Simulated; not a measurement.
# Sb3La3, PBE: a self-consistent calculation at fixed positions

Program: an electronic-structure code (development build), plane waves with its own PAW datasets. The cell is a slab in vacuum. It was generated, and needn't be a real material.

## Input

Lengths are in Å, energies in eV and positions fractional. Keys for the starting density, mixing and convergence are left out.

```yaml
crystal:
  lattice:
    - [6.395788, 0.0, 0.0]
    - [-0.378177, -4.56723, 0.0]
    - [0.0, 0.0, 21.95275061]
  atoms:
    - { symbol: Sb, position: [0.230897, 0.157731, 0.4045902] }
    - { symbol: Sb, position: [0.721137, 0.712221, 0.51164005] }
    - { symbol: Sb, position: [0.209049, 0.215999, 0.61280479] }
    - { symbol: La, position: [0.769976, 0.274807, 0.38719522] }
    - { symbol: La, position: [0.306394, 0.768695, 0.50422968] }
    - { symbol: La, position: [0.683191, 0.207577, 0.60038756] }
kpoints:
  mp_grid: { grid: [3, 4, 1], shift: [0.0, 0.0, 0.0] }
magnetization:
  spin_polarized: false
scf:
  occupations: { method: fermi_dirac }
  lower_state_search: "off"
hamiltonian:
  pseudopotentials: { kind: paw }
  xc: pbe
efield:
  axis: 3
  dipole_correction: true
basis:
  ecutwfc: 420
```

## Result

- Free energy: -38205.5838 eV per cell, -6367.5973 eV per atom (its zero depends on the PAW datasets)
- Energy extrapolated to zero smearing: -38205.5182 eV per cell
- Valence electrons: 78
- k-points at the start of the run: 7
- Spin: not polarised

Electrons near each atom are the smooth valence density's integral over a sphere (radii in Å: Sb 1.40, La 1.40). The spheres may overlap, only waves up to 11 Å⁻¹ are summed, and the values aren't ionic charges.

| Atom | Electrons |
|---|---|
| Sb 1 | 13.20 |
| Sb 2 | 13.38 |
| Sb 3 | 13.13 |
| La 4 | 8.13 |
| La 5 | 8.34 |
| La 6 | 8.24 |

Long-wave Fourier components of the smooth valence density, as its integral over the cell times exp(-iG·r), in electrons:

| h k l | d, Å | Re | Im |
|---|---|---|---|
| 0 0 1 | 21.953 | -65.9 | 2.03 |
| 0 0 2 | 10.976 | 36.3 | -3.07 |
| 0 0 3 | 7.318 | -4.60 | 2.82 |
| 1 0 0 | 6.374 | -2.70 | -5.45 |
| 1 0 1 | 6.121 | 4.31 | 1.67 |
| 1 0 -1 | 6.121 | 2.34 | 4.83 |
| 1 0 2 | 5.512 | -4.56 | 4.95 |
| 1 0 -2 | 5.512 | -5.03 | -0.38 |
| 0 0 4 | 5.488 | -15.2 | -1.91 |
| 1 0 3 | 4.806 | 2.19 | -11.6 |
| 1 0 -3 | 4.806 | 10.1 | -5.57 |
| 0 1 0 | 4.567 | 7.75 | -16.2 |
| 0 1 1 | 4.471 | -5.37 | 8.34 |
| 0 1 -1 | 4.471 | -6.32 | 9.42 |

This state isn't known to be the ground state.
